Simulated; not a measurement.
# Bi4Tb2Au2, PBE: a self-consistent calculation at fixed positions

Program: an electronic-structure code (development build), plane waves with its own PAW datasets. The cell is a known structure type with other elements put in, then strained and with its atoms displaced. It was generated, and needn't be a real material.

## Input

Lengths are in Å, energies in eV and positions fractional. Keys for the starting density, mixing and convergence are left out.

```yaml
crystal:
  lattice:
    - [4.584821, -0.044711, 0.015853]
    - [-0.044711, 4.432177, -0.058967]
    - [0.034071, -0.126735, 9.983789]
  atoms:
    - { symbol: Bi, position: [0.237945, 0.253458, 0.809005] }
    - { symbol: Bi, position: [0.741382, 0.7545, 0.179663] }
    - { symbol: Tb, position: [0.753607, 0.749426, 0.771258] }
    - { symbol: Tb, position: [0.233258, 0.218293, 0.234105] }
    - { symbol: Bi, position: [0.771831, 0.312755, 0.499895] }
    - { symbol: Bi, position: [0.233957, 0.774307, 0.500723] }
    - { symbol: Au, position: [0.712935, 0.282068, 0.993292] }
    - { symbol: Au, position: [0.215516, 0.760165, 0.013092] }
kpoints:
  mp_grid: { grid: [4, 4, 2], shift: [0.5, 0.5, 0.5] }
magnetization:
  spin_polarized: false
scf:
  occupations: { method: fermi_dirac }
  lower_state_search: "off"
hamiltonian:
  pseudopotentials: { kind: paw }
  xc: pbe
basis:
  ecutwfc: 420
```

## Result

- Free energy: -95766.1927 eV per cell, -11970.7741 eV per atom (its zero depends on the PAW datasets)
- Energy extrapolated to zero smearing: -95765.3595 eV per cell
- Valence electrons: 136
- k-points at the start of the run: 16
- Spin: not polarised

Electrons near each atom are the smooth valence density's integral over a sphere (radii in Å: Bi 1.40, Tb 1.40, Au 1.40). The spheres may overlap, only waves up to 11 Å⁻¹ are summed, and the values aren't ionic charges.

| Atom | Electrons |
|---|---|
| Bi 1 | 12.95 |
| Bi 2 | 13.01 |
| Tb 3 | 16.90 |
| Tb 4 | 16.90 |
| Bi 5 | 12.90 |
| Bi 6 | 12.90 |
| Au 7 | 17.92 |
| Au 8 | 17.93 |

Long-wave Fourier components of the smooth valence density, as its integral over the cell times exp(-iG·r), in electrons:

| h k l | d, Å | Re | Im |
|---|---|---|---|
| 0 0 1 | 9.981 | 23.4 | -0.34 |
| 0 0 2 | 4.990 | 8.58 | -1.46 |
| 1 0 0 | 4.584 | 4.55 | -0.01 |
| 0 1 0 | 4.430 | -1.63 | 1.27 |
| 1 0 1 | 4.176 | -13.3 | 0.88 |
| 1 0 -1 | 4.155 | 8.30 | 1.51 |
| 0 1 -1 | 4.089 | 7.82 | 4.26 |
| 0 1 1 | 4.011 | -6.31 | -2.79 |
| 1 0 2 | 3.387 | 3.84 | 1.03 |
| 1 0 -2 | 3.365 | -3.63 | 1.12 |
| 0 1 -2 | 3.357 | -16.4 | 2.72 |
| 0 0 3 | 3.327 | -17.5 | -2.74 |
| 0 1 2 | 3.271 | 3.87 | 0.32 |
| 1 -1 0 | 3.218 | 1.63 | -13.0 |

This state isn't known to be the ground state.
